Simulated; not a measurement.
# Ag6P2O8, LDA: a self-consistent calculation at fixed positions

Program: an electronic-structure code (development build), plane waves with its own PAW datasets. The cell is disordered. It was generated, and needn't be a real material.

## Input

Lengths are in Å, energies in eV and positions fractional. Keys for the starting density, mixing and convergence are left out.

```yaml
crystal:
  lattice:
    - [5.962924, -1.532477, -0.821656]
    - [0.567595, 5.528488, 0.876862]
    - [0.110732, -1.427971, 6.884843]
  atoms:
    - { symbol: Ag, position: [0.146677, 0.181879, 0.361452] }
    - { symbol: Ag, position: [0.513367, 0.312809, 0.667796] }
    - { symbol: Ag, position: [0.252139, 0.699632, 0.26784] }
    - { symbol: Ag, position: [0.677213, 0.881989, 0.108128] }
    - { symbol: Ag, position: [0.76018, 0.396381, 0.047123] }
    - { symbol: Ag, position: [0.200603, 0.322034, 0.957979] }
    - { symbol: P, position: [0.877215, 0.756219, 0.425965] }
    - { symbol: P, position: [0.119059, 0.937972, 0.695701] }
    - { symbol: O, position: [0.544003, 0.696402, 0.515036] }
    - { symbol: O, position: [0.770984, 0.055906, 0.575096] }
    - { symbol: O, position: [0.403031, 0.995466, 0.892943] }
    - { symbol: O, position: [0.986597, 0.456048, 0.566109] }
    - { symbol: O, position: [0.854075, 0.068218, 0.840034] }
    - { symbol: O, position: [0.825183, 0.668345, 0.732184] }
    - { symbol: O, position: [0.522154, 0.078884, 0.369581] }
    - { symbol: O, position: [0.714958, 0.383465, 0.387262] }
kpoints:
  mp_grid: { grid: [3, 3, 3], shift: [0.0, 0.0, 0.5] }
magnetization:
  spin_polarized: false
scf:
  occupations: { method: fermi_dirac }
hamiltonian:
  pseudopotentials: { kind: paw }
  xc: lda
basis:
  ecutwfc: 420
```

## Result

- Free energy: -50610.4665 eV per cell, -3163.1542 eV per atom (its zero depends on the PAW datasets)
- Energy extrapolated to zero smearing: -50610.3056 eV per cell
- Valence electrons: 172
- k-points at the start of the run: 14
- Spin: not polarised

Electrons near each atom are the smooth valence density's integral over a sphere (radii in Å: Ag 1.40, P 1.39, O 0.95). The spheres may overlap, only waves up to 11 Å⁻¹ are summed, and the values aren't ionic charges.

| Atom | Electrons |
|---|---|
| Ag 1 | 17.89 |
| Ag 2 | 17.86 |
| Ag 3 | 17.88 |
| Ag 4 | 17.88 |
| Ag 5 | 17.84 |
| Ag 6 | 17.89 |
| P 7 | 4.36 |
| P 8 | 4.10 |
| O 9 | 5.29 |
| O 10 | 5.29 |
| O 11 | 5.36 |
| O 12 | 5.28 |
| O 13 | 5.33 |
| O 14 | 5.30 |
| O 15 | 5.29 |
| O 16 | 5.31 |

Long-wave Fourier components of the smooth valence density, as its integral over the cell times exp(-iG·r), in electrons:

| h k l | d, Å | Re | Im |
|---|---|---|---|
| 0 0 1 | 7.006 | 3.16 | -13.4 |
| 1 0 0 | 6.109 | -7.26 | 6.83 |
| 0 1 0 | 5.539 | -2.92 | -25.3 |
| 1 0 -1 | 4.780 | 12.5 | 13.6 |
| 1 -1 0 | 4.501 | 2.95 | 4.78 |
| 0 1 -1 | 4.471 | -20.6 | 2.22 |
| 1 0 1 | 4.447 | -9.79 | 2.53 |
| 0 1 1 | 4.229 | 15.4 | -6.15 |
| 1 -1 -1 | 3.800 | -21.0 | -0.94 |
| 1 1 0 | 3.795 | -12.2 | -2.54 |
| 1 -1 1 | 3.774 | 15.0 | 26.0 |
| 0 0 2 | 3.503 | 8.44 | -0.06 |
| 1 1 -1 | 3.462 | 0.99 | -1.47 |
| 1 1 1 | 3.225 | -29.0 | -5.19 |

This state isn't known to be the ground state.
